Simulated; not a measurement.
# Sb2Te4SnY3N3, a composed functional: a self-consistent calculation at fixed positions

Program: an electronic-structure code (development build), plane waves with its own PAW datasets. The cell is a stack of two films. It was generated, and needn't be a real material.

## Input

Lengths are in Å, energies in eV and positions fractional. Keys for the starting density, mixing and convergence are left out.

```yaml
crystal:
  lattice:
    - [3.745836, 0.103256, 0.00863]
    - [-1.96234, -3.37432, 0.016434]
    - [0.055185, -0.153203, 23.42683]
  atoms:
    - { symbol: Sb, position: [0.439126, 0.377544, 0.549232] }
    - { symbol: Sb, position: [0.746267, 0.00904, 0.140183] }
    - { symbol: Te, position: [0.138068, 0.677566, 0.642289] }
    - { symbol: Te, position: [0.14792, 0.698616, 0.047424] }
    - { symbol: Sn, position: [0.110924, 0.683196, 0.338764] }
    - { symbol: Te, position: [0.511561, 0.413034, 0.240706] }
    - { symbol: Te, position: [0.780686, 0.980892, 0.442125] }
    - { symbol: "Y", position: [0.47643, 0.579849, 0.777272] }
    - { symbol: "Y", position: [0.125556, 0.9213, 0.865198] }
    - { symbol: "Y", position: [0.840435, 0.235752, 0.952992] }
    - { symbol: "N", position: [0.060753, 0.867261, 0.736873] }
    - { symbol: "N", position: [0.788592, 0.187243, 0.827593] }
    - { symbol: "N", position: [0.445711, 0.525173, 0.916645] }
kpoints:
  mp_grid: { grid: [6, 5, 1], shift: [0.0, 0.0, 0.0] }
magnetization:
  spin_polarized: false
scf:
  occupations: { method: cold, width: 0.2864 }
  lower_state_search: "off"
hamiltonian:
  pseudopotentials: { kind: paw }
  xc: { exchange: b88, correlation: none }
basis:
  ecutwfc: 420
```

## Result

- Free energy: -59092.4644 eV per cell, -4545.5742 eV per atom (its zero depends on the PAW datasets)
- Energy extrapolated to zero smearing: -59092.4818 eV per cell
- Valence electrons: 156
- k-points at the start of the run: 16
- Spin: not polarised

Electrons near each atom are the smooth valence density's integral over a sphere (radii in Å: Sb 1.40, Te 1.40, Sn 1.40, Y 1.40, N 1.02). The spheres may overlap, only waves up to 11 Å⁻¹ are summed, and the values aren't ionic charges.

| Atom | Electrons |
|---|---|
| Sb 1 | 12.93 |
| Sb 2 | 12.95 |
| Te 3 | 13.98 |
| Te 4 | 14.30 |
| Sn 5 | 12.09 |
| Te 6 | 14.09 |
| Te 7 | 14.02 |
| Y 8 | 9.18 |
| Y 9 | 9.31 |
| Y 10 | 9.26 |
| N 11 | 4.75 |
| N 12 | 4.94 |
| N 13 | 4.94 |

Long-wave Fourier components of the smooth valence density, as its integral over the cell times exp(-iG·r), in electrons:

| h k l | d, Å | Re | Im |
|---|---|---|---|
| 0 0 1 | 23.425 | 4.94 | 1.38 |
| 0 0 2 | 11.713 | 1.11 | 1.43 |
| 0 0 3 | 7.808 | -4.77 | 3.68 |
| 0 0 4 | 5.856 | -5.27 | -5.22 |
| 0 0 5 | 4.685 | 3.52 | -7.22 |
| 0 0 6 | 3.904 | -6.67 | 5.08 |
| 0 0 7 | 3.346 | -5.04 | -3.45 |
| 1 -1 0 | 3.338 | -4.72 | 2.24 |
| 0 1 0 | 3.319 | -6.45 | 15.1 |
| 1 -1 -1 | 3.306 | -15.4 | 3.38 |
| 1 -1 1 | 3.304 | -7.53 | 4.43 |
| 0 1 1 | 3.292 | 0.67 | -3.64 |
| 0 1 -1 | 3.280 | 8.10 | 2.06 |
| 1 -1 -2 | 3.212 | -4.87 | 5.78 |

This state isn't known to be the ground state.
